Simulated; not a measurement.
# Rb2Ag4Se4S, PBE: a self-consistent calculation at fixed positions

Program: an electronic-structure code (development build), plane waves with its own PAW datasets. The cell is a crystal's, with a point defect. It was generated, and needn't be a real material.

## Input

Lengths are in Å, energies in eV and positions fractional. Keys for the starting density, mixing and convergence are left out.

```yaml
crystal:
  lattice:
    - [6.95144, 4.144223, 0.289794]
    - [-2.381535, 4.255747, -0.020559]
    - [4.921011, 0.05225, 8.20447]
  atoms:
    - { symbol: Rb, position: [0.013128, 0.994299, 0.011909] }
    - { symbol: Rb, position: [0.502346, 0.469858, 0.990937] }
    - { symbol: Ag, position: [0.34591, 0.3246, 0.63223] }
    - { symbol: Ag, position: [0.836122, 0.808806, 0.625335] }
    - { symbol: Ag, position: [0.134287, 0.195412, 0.382022] }
    - { symbol: Ag, position: [0.658322, 0.692696, 0.370346] }
    - { symbol: Se, position: [0.046001, 0.622236, 0.269035] }
    - { symbol: Se, position: [0.555818, 0.117926, 0.265423] }
    - { symbol: Se, position: [0.466549, 0.894591, 0.752999] }
    - { symbol: Se, position: [0.927151, 0.349042, 0.768517] }
    - { symbol: S, position: [0.222133, 0.744511, 0.509613] }
kpoints:
  mp_grid: { grid: [3, 4, 3], shift: [0.0, 0.5, 0.0] }
magnetization:
  spin_polarized: true
scf:
  occupations: { method: fermi_dirac, width: 0.1362 }
hamiltonian:
  pseudopotentials: { kind: paw }
  xc: pbe
total_charge: 1
basis:
  ecutwfc: 420
```

## Result

- Free energy: -59683.4392 eV per cell, -5425.7672 eV per atom (its zero depends on the PAW datasets)
- Energy extrapolated to zero smearing: -59683.1512 eV per cell
- Valence electrons: 163
- k-points at the start of the run: 18
- Spin: collinear, with every site's spin moment under 0.01 μB

Electrons near each atom are the smooth valence density's integral over a sphere (radii in Å: Rb 1.40, Ag 1.40, Se 1.40, S 1.32). The spheres may overlap, only waves up to 11 Å⁻¹ are summed, and the values aren't ionic charges.

| Atom | Electrons |
|---|---|
| Rb 1 | 7.46 |
| Rb 2 | 7.48 |
| Ag 3 | 17.75 |
| Ag 4 | 17.85 |
| Ag 5 | 17.78 |
| Ag 6 | 17.79 |
| Se 7 | 14.79 |
| Se 8 | 14.74 |
| Se 9 | 14.81 |
| Se 10 | 14.72 |
| S 11 | 4.86 |

Long-wave Fourier components of the smooth valence density, as its integral over the cell times exp(-iG·r), in electrons:

| h k l | d, Å | Re | Im |
|---|---|---|---|
| 0 0 1 | 8.034 | -40.8 | 1.07 |
| 1 0 1 | 7.427 | -2.14 | -0.34 |
| 1 0 0 | 7.021 | 1.08 | 0.96 |
| 0 1 -1 | 4.678 | -2.92 | -7.51 |
| 0 1 0 | 4.652 | 1.30 | 1.35 |
| 1 0 2 | 4.615 | 1.42 | -5.09 |
| 1 0 -1 | 4.326 | -1.02 | 6.69 |
| 1 1 0 | 4.226 | -40.3 | 1.37 |
| 1 -1 1 | 4.123 | -37.7 | -1.15 |
| 2 0 1 | 4.038 | -42.2 | 0.17 |
| 0 0 2 | 4.017 | -36.1 | 8.20 |
| 1 1 1 | 3.784 | 38.5 | -1.89 |
| 1 -1 2 | 3.736 | 37.1 | -11.1 |
| 2 0 2 | 3.713 | 23.9 | 6.84 |

This state isn't known to be the ground state.
